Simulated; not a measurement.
# O8Dy2In2, a composed functional: a self-consistent calculation at fixed positions

Program: an electronic-structure code (development build), plane waves with its own PAW datasets. The cell is a known structure type with other elements put in, at an estimated volume. It was generated, and needn't be a real material.

## Input

Lengths are in Å, energies in eV and positions fractional. Keys for the starting density, mixing and convergence are left out.

```yaml
crystal:
  lattice:
    - [-3.7951198, 3.7951198, 3.35413551]
    - [3.7951198, -3.7951198, 3.35413551]
    - [3.7951198, 3.7951198, -3.35413551]
  atoms:
    - { symbol: O, position: [0.509, 0.324, 0.185] }
    - { symbol: O, position: [0.074, 0.389, 0.315] }
    - { symbol: O, position: [0.139, 0.324, 0.815] }
    - { symbol: O, position: [0.074, 0.759, 0.685] }
    - { symbol: O, position: [0.241, 0.926, 0.315] }
    - { symbol: O, position: [0.676, 0.491, 0.815] }
    - { symbol: O, position: [0.611, 0.926, 0.685] }
    - { symbol: O, position: [0.676, 0.861, 0.185] }
    - { symbol: Dy, position: [0.0, 0.0, 0.0] }
    - { symbol: Dy, position: [0.75, 0.25, 0.5] }
    - { symbol: In, position: [0.5, 0.5, 0.0] }
    - { symbol: In, position: [0.25, 0.75, 0.5] }
kpoints:
  mp_grid: { grid: [4, 4, 4], shift: [0.0, 0.0, 0.0] }
magnetization:
  spin_polarized: false
scf:
  occupations: { method: gaussian, width: 0.0122 }
  lower_state_search: "off"
hamiltonian:
  pseudopotentials: { kind: paw }
  xc: { exchange: { rpw86: 0.51, b88: 0.49 }, correlation: vwn5 }
basis:
  ecutwfc: 420
```

## Result

- Free energy: -37456.2950 eV per cell, -3121.3579 eV per atom (its zero depends on the PAW datasets)
- Energy extrapolated to zero smearing: -37456.2922 eV per cell
- Valence electrons: 114
- k-points at the start of the run: 13
- Spin: not polarised

Electrons near each atom are the smooth valence density's integral over a sphere (radii in Å: O 0.95, Dy 1.40, In 1.40). The spheres may overlap, only waves up to 11 Å⁻¹ are summed, and the values aren't ionic charges.

| Atom | Electrons |
|---|---|
| O 1 | 5.66 |
| O 2 | 5.66 |
| O 3 | 5.66 |
| O 4 | 5.66 |
| O 5 | 5.66 |
| O 6 | 5.66 |
| O 7 | 5.66 |
| O 8 | 5.66 |
| Dy 9 | 17.58 |
| Dy 10 | 17.58 |
| In 11 | 13.05 |
| In 12 | 13.05 |

Long-wave Fourier components of the smooth valence density, as its integral over the cell times exp(-iG·r), in electrons:

| h k l | d, Å | Re | Im |
|---|---|---|---|
| 0 1 0 | 5.027 | 5.10 | -5.10 |
| 0 1 -1 | 5.027 | 5.10 | 5.10 |
| 1 0 0 | 5.027 | 5.10 | 5.10 |
| 1 0 -1 | 5.027 | 5.10 | -5.10 |
| 1 -1 1 | 3.795 | 52.7 | 0.00 |
| 1 -1 -1 | 3.795 | 52.7 | 0.00 |
| 0 1 1 | 3.029 | -2.57 | -2.57 |
| 0 1 -2 | 3.029 | -2.57 | 2.57 |
| 1 0 1 | 3.029 | -2.57 | 2.57 |
| 1 0 -2 | 3.029 | -2.57 | -2.57 |
| 1 -2 0 | 3.029 | -2.57 | 2.57 |
| 1 -2 1 | 3.029 | -2.57 | -2.57 |
| 2 -1 0 | 3.029 | -2.57 | 2.57 |
| 2 -1 -1 | 3.029 | -2.57 | -2.57 |

A later search on this cell and these settings reached a state 24 meV per atom lower, so the state above isn't the ground state.
